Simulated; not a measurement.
# ZnPtC6N6, r2SCAN: a self-consistent calculation at fixed positions

Program: an electronic-structure code (development build), plane waves with its own PAW datasets. The cell is strained, with displaced atoms. It was generated, and needn't be a real material.

## Input

Lengths are in Å, energies in eV and positions fractional. Keys for the starting density, mixing and convergence are left out.

```yaml
crystal:
  lattice:
    - [0.11952735, 5.29757442, 5.41092832]
    - [5.40254674, 0.18513005, 5.34532561]
    - [5.4935903, 5.32301528, 0.09408649]
  atoms:
    - { symbol: Zn, position: [0.50032121, 0.49076705, 0.49253965] }
    - { symbol: Pt, position: [0.99952958, 0.00073308, 0.99097119] }
    - { symbol: C, position: [0.19736126, 0.18500832, 0.81156964] }
    - { symbol: C, position: [0.80431656, 0.8026876, 0.20164964] }
    - { symbol: C, position: [0.80264769, 0.19306927, 0.19540658] }
    - { symbol: C, position: [0.19857235, 0.8069458, 0.7942565] }
    - { symbol: C, position: [0.19694607, 0.81111869, 0.18419886] }
    - { symbol: C, position: [0.80668605, 0.19546796, 0.80873665] }
    - { symbol: "N", position: [0.30106417, 0.28345938, 0.71281051] }
    - { symbol: "N", position: [0.70761465, 0.70028573, 0.29331888] }
    - { symbol: "N", position: [0.7075546, 0.30955732, 0.28759832] }
    - { symbol: "N", position: [0.29953954, 0.70241566, 0.7012213] }
    - { symbol: "N", position: [0.30112687, 0.70018989, 0.2941189] }
    - { symbol: "N", position: [0.69777567, 0.29589869, 0.69816752] }
kpoints:
  mp_grid: { grid: [3, 3, 3], shift: [0.0, 0.5, 0.0] }
magnetization:
  spin_polarized: false
scf:
  occupations: { method: gaussian, width: 0.1128 }
  lower_state_search: "off"
hamiltonian:
  pseudopotentials: { kind: paw }
  xc: r2scan
basis:
  ecutwfc: 500
```

## Result

- Free energy: -19675.1784 eV per cell, -1405.3699 eV per atom (its zero depends on the PAW datasets)
- Energy extrapolated to zero smearing: -19675.1784 eV per cell
- Valence electrons: 84
- k-points at the start of the run: 14
- Spin: not polarised

Electrons near each atom are the smooth valence density's integral over a sphere (radii in Å: Zn 1.40, Pt 1.40, C 1.06, N 1.02). The spheres may overlap, only waves up to 11 Å⁻¹ are summed, and the values aren't ionic charges.

| Atom | Electrons |
|---|---|
| Zn 1 | 11.36 |
| Pt 2 | 17.57 |
| C 3 | 4.98 |
| C 4 | 5.02 |
| C 5 | 4.69 |
| C 6 | 5.01 |
| C 7 | 4.82 |
| C 8 | 4.76 |
| N 9 | 5.55 |
| N 10 | 5.58 |
| N 11 | 5.41 |
| N 12 | 5.57 |
| N 13 | 5.46 |
| N 14 | 5.36 |

Long-wave Fourier components of the smooth valence density, as its integral over the cell times exp(-iG·r), in electrons:

| h k l | d, Å | Re | Im |
|---|---|---|---|
| 1 1 1 | 6.287 | 3.62 | -0.21 |
| 0 0 1 | 6.139 | 4.41 | 0.33 |
| 1 0 0 | 6.101 | 3.44 | 0.14 |
| 0 1 0 | 5.998 | 4.02 | -0.64 |
| 0 1 1 | 5.385 | 43.8 | 2.32 |
| 1 1 0 | 5.329 | 43.6 | -0.42 |
| 1 0 1 | 5.213 | 43.8 | 0.67 |
| 1 1 2 | 3.822 | 14.1 | 1.64 |
| 1 2 1 | 3.796 | 14.1 | 2.16 |
| 2 1 1 | 3.784 | 14.2 | 1.45 |
| 1 0 -1 | 3.780 | 13.3 | -1.04 |
| 1 -1 0 | 3.674 | 14.1 | -1.35 |
| 0 1 -1 | 3.672 | 13.7 | -1.96 |
| 1 2 2 | 3.284 | 3.86 | -1.29 |

This state isn't known to be the ground state.
